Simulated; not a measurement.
# Ga2O2Sc2, PBE: a self-consistent calculation at fixed positions

Program: an electronic-structure code (development build), plane waves with its own PAW datasets. The cell is a known structure type with other elements put in, then strained and with its atoms displaced. It was generated, and needn't be a real material.

## Input

Lengths are in Å, energies in eV and positions fractional. Keys for the starting density, mixing and convergence are left out.

```yaml
crystal:
  lattice:
    - [3.242, 0.011596, -0.03184]
    - [0.012915, 3.689505, -0.00097]
    - [-0.078019, -0.002134, 8.005241]
  atoms:
    - { symbol: Ga, position: [0.242982, 0.191257, 0.170579] }
    - { symbol: Ga, position: [0.671993, 0.749194, 0.842297] }
    - { symbol: O, position: [0.783517, 0.759434, 0.461723] }
    - { symbol: O, position: [0.253173, 0.305589, 0.515929] }
    - { symbol: Sc, position: [0.704361, 0.268777, 0.392333] }
    - { symbol: Sc, position: [0.274133, 0.759188, 0.592595] }
kpoints:
  mp_grid: { grid: [6, 5, 3], shift: [0.0, 0.0, 0.5] }
magnetization:
  spin_polarized: false
scf:
  occupations: { method: methfessel_paxton, width: 0.0121 }
  lower_state_search: "off"
hamiltonian:
  pseudopotentials: { kind: paw }
  xc: pbe
basis:
  ecutwfc: 420
```

## Result

- Free energy: -12973.8405 eV per cell, -2162.3067 eV per atom (its zero depends on the PAW datasets)
- Energy extrapolated to zero smearing: -12973.8404 eV per cell
- Valence electrons: 60
- k-points at the start of the run: 46
- Spin: not polarised

Electrons near each atom are the smooth valence density's integral over a sphere (radii in Å: Ga 1.40, O 0.95, Sc 1.40). The spheres may overlap, only waves up to 11 Å⁻¹ are summed, and the values aren't ionic charges.

| Atom | Electrons |
|---|---|
| Ga 1 | 11.97 |
| Ga 2 | 11.87 |
| O 3 | 5.95 |
| O 4 | 6.01 |
| Sc 5 | 11.21 |
| Sc 6 | 11.09 |

Long-wave Fourier components of the smooth valence density, as its integral over the cell times exp(-iG·r), in electrons:

| h k l | d, Å | Re | Im |
|---|---|---|---|
| 0 0 1 | 8.004 | -14.9 | -2.07 |
| 0 0 2 | 4.002 | 4.45 | 2.62 |
| 0 1 0 | 3.689 | 1.69 | 1.00 |
| 0 1 -1 | 3.351 | 25.8 | 2.98 |
| 0 1 1 | 3.350 | -19.2 | -2.20 |
| 1 0 0 | 3.241 | -6.11 | -1.39 |
| 1 0 -1 | 3.025 | 5.02 | 4.30 |
| 1 0 1 | 2.984 | -6.48 | -2.79 |
| 0 1 -2 | 2.713 | 3.18 | 4.99 |
| 0 1 2 | 2.712 | -8.98 | -1.34 |
| 0 0 3 | 2.668 | -20.5 | 0.99 |
| 1 0 -2 | 2.543 | 27.4 | 4.24 |
| 1 0 2 | 2.495 | -24.3 | -3.99 |
| 1 1 0 | 2.444 | -11.3 | -4.74 |

This state isn't known to be the ground state.
